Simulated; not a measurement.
# CoSe4SnCu2, PBE: a self-consistent calculation at fixed positions

Program: an electronic-structure code (development build), plane waves with its own PAW datasets. The cell matches entry 1533615 of the Crystallography Open Database, at 0.999 times its volume per atom.

## Input

Lengths are in Å, energies in eV and positions fractional. Keys for the starting density, mixing and convergence are left out.

```yaml
crystal:
  lattice:
    - [0.0, 5.66654, 0.0]
    - [5.66654, 0.0, 0.0]
    - [2.83327, 2.83327, -5.656242]
  atoms:
    - { symbol: Co, position: [0.0, 0.0, 0.0] }
    - { symbol: Se, position: [0.3702, 0.3702, 0.7384] }
    - { symbol: Se, position: [0.6298, 0.1086, 0.2616] }
    - { symbol: Se, position: [0.8914, 0.8914, 0.7384] }
    - { symbol: Se, position: [0.1086, 0.6298, 0.2616] }
    - { symbol: Sn, position: [0.5, 0.5, 0.0] }
    - { symbol: Cu, position: [0.75, 0.25, 0.5] }
    - { symbol: Cu, position: [0.25, 0.75, 0.5] }
kpoints:
  mp_grid: { grid: [4, 4, 3], shift: [0.5, 0.5, 0.0] }
magnetization:
  spin_polarized: false
scf:
  occupations: { method: fermi_dirac, width: 0.0908 }
  lower_state_search: "off"
hamiltonian:
  pseudopotentials: { kind: paw }
  xc: pbe
basis:
  ecutwfc: 420
```

## Result

- Free energy: -46278.2282 eV per cell, -5784.7785 eV per atom (its zero depends on the PAW datasets)
- Energy extrapolated to zero smearing: -46278.1150 eV per cell
- Valence electrons: 133
- k-points at the start of the run: 16
- Spin: not polarised

Electrons near each atom are the smooth valence density's integral over a sphere (radii in Å: Co 1.39, Se 1.40, Sn 1.40, Cu 1.40). The spheres may overlap, only waves up to 11 Å⁻¹ are summed, and the values aren't ionic charges.

| Atom | Electrons |
|---|---|
| Co 1 | 16.45 |
| Se 2 | 15.11 |
| Se 3 | 15.11 |
| Se 4 | 15.11 |
| Se 5 | 15.11 |
| Sn 6 | 12.24 |
| Cu 7 | 18.55 |
| Cu 8 | 18.55 |

Long-wave Fourier components of the smooth valence density, as its integral over the cell times exp(-iG·r), in electrons:

| h k l | d, Å | Re | Im |
|---|---|---|---|
| 0 0 1 | 5.656 | -12.0 | 0.00 |
| 0 1 0 | 5.066 | 6.50 | 0.00 |
| 0 1 1 | 5.066 | 6.50 | 0.00 |
| 1 0 0 | 5.066 | 6.50 | 0.00 |
| 1 0 1 | 5.066 | 6.50 | 0.00 |
| 1 1 1 | 4.007 | -8.12 | 0.00 |
| 1 -1 0 | 4.007 | -8.12 | 0.00 |
| 1 1 0 | 3.270 | 51.9 | 45.5 |
| 1 1 2 | 3.270 | 51.9 | -45.5 |
| 1 -1 1 | 3.270 | 51.9 | 45.5 |
| 1 -1 -1 | 3.270 | 51.9 | -45.5 |
| 0 1 2 | 3.139 | 2.18 | 0.00 |
| 0 1 -1 | 3.139 | 2.18 | 0.00 |
| 1 0 2 | 3.139 | 2.18 | 0.00 |

This state isn't known to be the ground state.
